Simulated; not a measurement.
# Li4Si2O6, PBE: a self-consistent calculation at fixed positions

Program: an electronic-structure code (development build), plane waves with its own PAW datasets. The cell is a slab in vacuum. It was generated, and needn't be a real material.

## Input

Lengths are in Å, energies in eV and positions fractional. Keys for the starting density, mixing and convergence are left out.

```yaml
crystal:
  lattice:
    - [5.536049, 0.0, 0.0]
    - [-0.000136, 4.740741, 0.0]
    - [0.0, 0.0, 15.938539]
  atoms:
    - { symbol: Li, position: [0.927569, 0.031352, 0.249224] }
    - { symbol: Li, position: [0.268391, 0.489668, 0.230589] }
    - { symbol: Li, position: [0.440271, 0.986981, 0.147531] }
    - { symbol: Li, position: [0.292838, 0.494667, 0.040512] }
    - { symbol: Si, position: [0.75358, 0.508565, 0.140893] }
    - { symbol: Si, position: [0.935911, 0.013461, 0.049005] }
    - { symbol: O, position: [0.928446, 0.596002, 0.224286] }
    - { symbol: O, position: [0.28331, 0.076552, 0.256537] }
    - { symbol: O, position: [0.474236, 0.5951, 0.137455] }
    - { symbol: O, position: [0.209038, 0.075827, 0.0453] }
    - { symbol: O, position: [0.788053, 0.175762, 0.122251] }
    - { symbol: O, position: [0.900822, 0.634881, 0.053964] }
kpoints:
  mp_grid: { grid: [3, 4, 1], shift: [0.0, 0.5, 0.0] }
magnetization:
  spin_polarized: false
scf:
  occupations: { method: fermi_dirac }
  lower_state_search: "off"
hamiltonian:
  pseudopotentials: { kind: paw }
  xc: pbe
basis:
  ecutwfc: 420
```

## Result

- Free energy: -5502.5653 eV per cell, -458.5471 eV per atom (its zero depends on the PAW datasets)
- Energy extrapolated to zero smearing: -5502.4415 eV per cell
- Valence electrons: 56
- k-points at the start of the run: 6
- Spin: not polarised

Electrons near each atom are the smooth valence density's integral over a sphere (radii in Å: Li 1.40, Si 1.40, O 0.95). The spheres may overlap, only waves up to 11 Å⁻¹ are summed, and the values aren't ionic charges.

| Atom | Electrons |
|---|---|
| Li 1 | 2.82 |
| Li 2 | 3.28 |
| Li 3 | 3.42 |
| Li 4 | 2.99 |
| Si 5 | 6.87 |
| Si 6 | 5.89 |
| O 7 | 5.71 |
| O 8 | 5.45 |
| O 9 | 5.86 |
| O 10 | 5.81 |
| O 11 | 5.99 |
| O 12 | 5.80 |

Long-wave Fourier components of the smooth valence density, as its integral over the cell times exp(-iG·r), in electrons:

| h k l | d, Å | Re | Im |
|---|---|---|---|
| 0 0 1 | 15.938 | 31.0 | -37.2 |
| 0 0 2 | 7.969 | -4.50 | -29.2 |
| 1 0 0 | 5.536 | 7.02 | -2.02 |
| 0 0 3 | 5.313 | -5.94 | -6.34 |
| 1 0 1 | 5.230 | 2.90 | -1.87 |
| 1 0 -1 | 5.230 | 5.18 | 4.17 |
| 0 1 0 | 4.741 | -0.47 | -0.12 |
| 1 0 2 | 4.547 | 6.45 | 1.45 |
| 1 0 -2 | 4.547 | -2.89 | 1.18 |
| 0 1 1 | 4.544 | -1.40 | 1.48 |
| 0 1 -1 | 4.544 | -1.02 | -0.49 |
| 0 1 2 | 4.074 | 1.61 | 3.89 |
| 0 1 -2 | 4.074 | 0.09 | -3.42 |
| 0 0 4 | 3.985 | 4.84 | -6.74 |

This state isn't known to be the ground state.
